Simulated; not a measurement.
# Ag3IS, r2SCAN: a self-consistent calculation at fixed positions

Program: an electronic-structure code (development build), plane waves with its own PAW datasets. The cell is a slab in vacuum. It was generated, and needn't be a real material.

## Input

Lengths are in Å, energies in eV and positions fractional. Keys for the starting density, mixing and convergence are left out.

```yaml
crystal:
  lattice:
    - [6.718771, 0.0, 0.0]
    - [-3.291731, 5.923649, 0.0]
    - [0.0, 0.0, 13.331573]
  atoms:
    - { symbol: Ag, position: [0.656402, 0.233132, 0.166715] }
    - { symbol: Ag, position: [0.798833, 0.753352, 0.169516] }
    - { symbol: Ag, position: [0.210899, 0.189474, 0.120511] }
    - { symbol: I, position: [0.218744, 0.754579, 0.152159] }
    - { symbol: S, position: [0.600318, 0.465642, 0.026131] }
kpoints:
  mp_grid: { grid: [3, 3, 1], shift: [0.0, 0.0, 0.0] }
magnetization:
  spin_polarized: false
scf:
  occupations: { method: cold, width: 0.2157 }
  lower_state_search: "off"
hamiltonian:
  pseudopotentials: { kind: paw }
  xc: r2scan
basis:
  ecutwfc: 500
```

## Result

- Free energy: -31242.9520 eV per cell, -6248.5904 eV per atom (its zero depends on the PAW datasets)
- Energy extrapolated to zero smearing: -31242.9520 eV per cell
- Valence electrons: 80
- k-points at the start of the run: 5
- Spin: not polarised

Electrons near each atom are the smooth valence density's integral over a sphere (radii in Å: Ag 1.40, I 1.40, S 1.32). The spheres may overlap, only waves up to 11 Å⁻¹ are summed, and the values aren't ionic charges.

| Atom | Electrons |
|---|---|
| Ag 1 | 17.85 |
| Ag 2 | 17.89 |
| Ag 3 | 17.85 |
| I 4 | 15.02 |
| S 5 | 5.09 |

Long-wave Fourier components of the smooth valence density, as its integral over the cell times exp(-iG·r), in electrons:

| h k l | d, Å | Re | Im |
|---|---|---|---|
| 0 0 1 | 13.332 | 47.0 | -59.3 |
| 0 0 2 | 6.666 | -16.9 | -62.7 |
| 0 1 0 | 5.924 | 3.88 | -1.91 |
| 1 0 0 | 5.873 | -1.39 | 2.21 |
| 1 -1 0 | 5.816 | 6.89 | -21.8 |
| 0 1 1 | 5.413 | 2.30 | -9.69 |
| 0 1 -1 | 5.413 | -0.11 | 1.41 |
| 1 0 1 | 5.375 | 2.11 | -3.16 |
| 1 0 -1 | 5.375 | -5.11 | -1.59 |
| 1 -1 1 | 5.330 | -8.10 | -14.6 |
| 1 -1 -1 | 5.330 | 22.7 | -11.4 |
| 0 0 3 | 4.444 | -50.0 | -16.6 |
| 0 1 2 | 4.428 | -7.21 | -13.0 |
| 0 1 -2 | 4.428 | -2.09 | -0.12 |

This state isn't known to be the ground state.
